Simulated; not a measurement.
# I2O2Cl2, a composed functional: a self-consistent calculation at fixed positions

Program: an electronic-structure code (development build), plane waves with its own PAW datasets. The cell is strained, with displaced atoms. It was generated, and needn't be a real material.

## Input

Lengths are in Å, energies in eV and positions fractional. Keys for the starting density, mixing and convergence are left out.

```yaml
crystal:
  lattice:
    - [4.079183, 0.006073, 0.003229]
    - [0.005264, 3.576966, 0.003022]
    - [0.006418, 0.006931, 8.184425]
  atoms:
    - { symbol: I, position: [0.950907, 0.508764, 0.155222] }
    - { symbol: I, position: [0.535565, 0.984339, 0.864944] }
    - { symbol: O, position: [0.943764, 0.982023, 0.98339] }
    - { symbol: O, position: [0.50648, 0.568965, 0.023168] }
    - { symbol: Cl, position: [0.99843, 0.999765, 0.336557] }
    - { symbol: Cl, position: [0.553122, 0.512498, 0.667631] }
kpoints:
  mp_grid: { grid: [5, 5, 3], shift: [0.5, 0.0, 0.5] }
magnetization:
  spin_polarized: false
scf:
  occupations: { method: fermi_dirac }
  lower_state_search: "off"
hamiltonian:
  pseudopotentials: { kind: paw }
  xc: { exchange: { slater: 0.9, pbe: 0.1 }, correlation: lda }
basis:
  ecutwfc: 420
```

## Result

- Free energy: -17958.9626 eV per cell, -2993.1604 eV per atom (its zero depends on the PAW datasets)
- Energy extrapolated to zero smearing: -17958.9175 eV per cell
- Valence electrons: 60
- k-points at the start of the run: 38
- Spin: not polarised

Electrons near each atom are the smooth valence density's integral over a sphere (radii in Å: I 1.40, O 0.95, Cl 1.28). The spheres may overlap, only waves up to 11 Å⁻¹ are summed, and the values aren't ionic charges.

| Atom | Electrons |
|---|---|
| I 1 | 15.30 |
| I 2 | 15.51 |
| O 3 | 5.72 |
| O 4 | 5.71 |
| Cl 5 | 6.39 |
| Cl 6 | 6.33 |

Long-wave Fourier components of the smooth valence density, as its integral over the cell times exp(-iG·r), in electrons:

| h k l | d, Å | Re | Im |
|---|---|---|---|
| 0 0 1 | 8.184 | 23.9 | -1.36 |
| 0 0 2 | 4.092 | -0.95 | 0.43 |
| 1 0 0 | 4.079 | -0.36 | 10.0 |
| 1 0 1 | 3.653 | -2.08 | -18.9 |
| 1 0 -1 | 3.649 | -1.36 | 28.3 |
| 0 1 0 | 3.577 | 0.31 | 4.62 |
| 0 1 1 | 3.280 | 1.01 | 14.6 |
| 0 1 -1 | 3.276 | 1.65 | -8.05 |
| 1 0 2 | 2.891 | -1.09 | -10.8 |
| 1 0 -2 | 2.887 | -3.54 | 9.78 |
| 0 0 3 | 2.728 | -2.91 | 2.50 |
| 0 1 2 | 2.695 | 3.00 | 26.2 |
| 1 1 0 | 2.693 | -4.82 | -2.32 |
| 0 1 -2 | 2.691 | 2.58 | -22.9 |

This state isn't known to be the ground state.
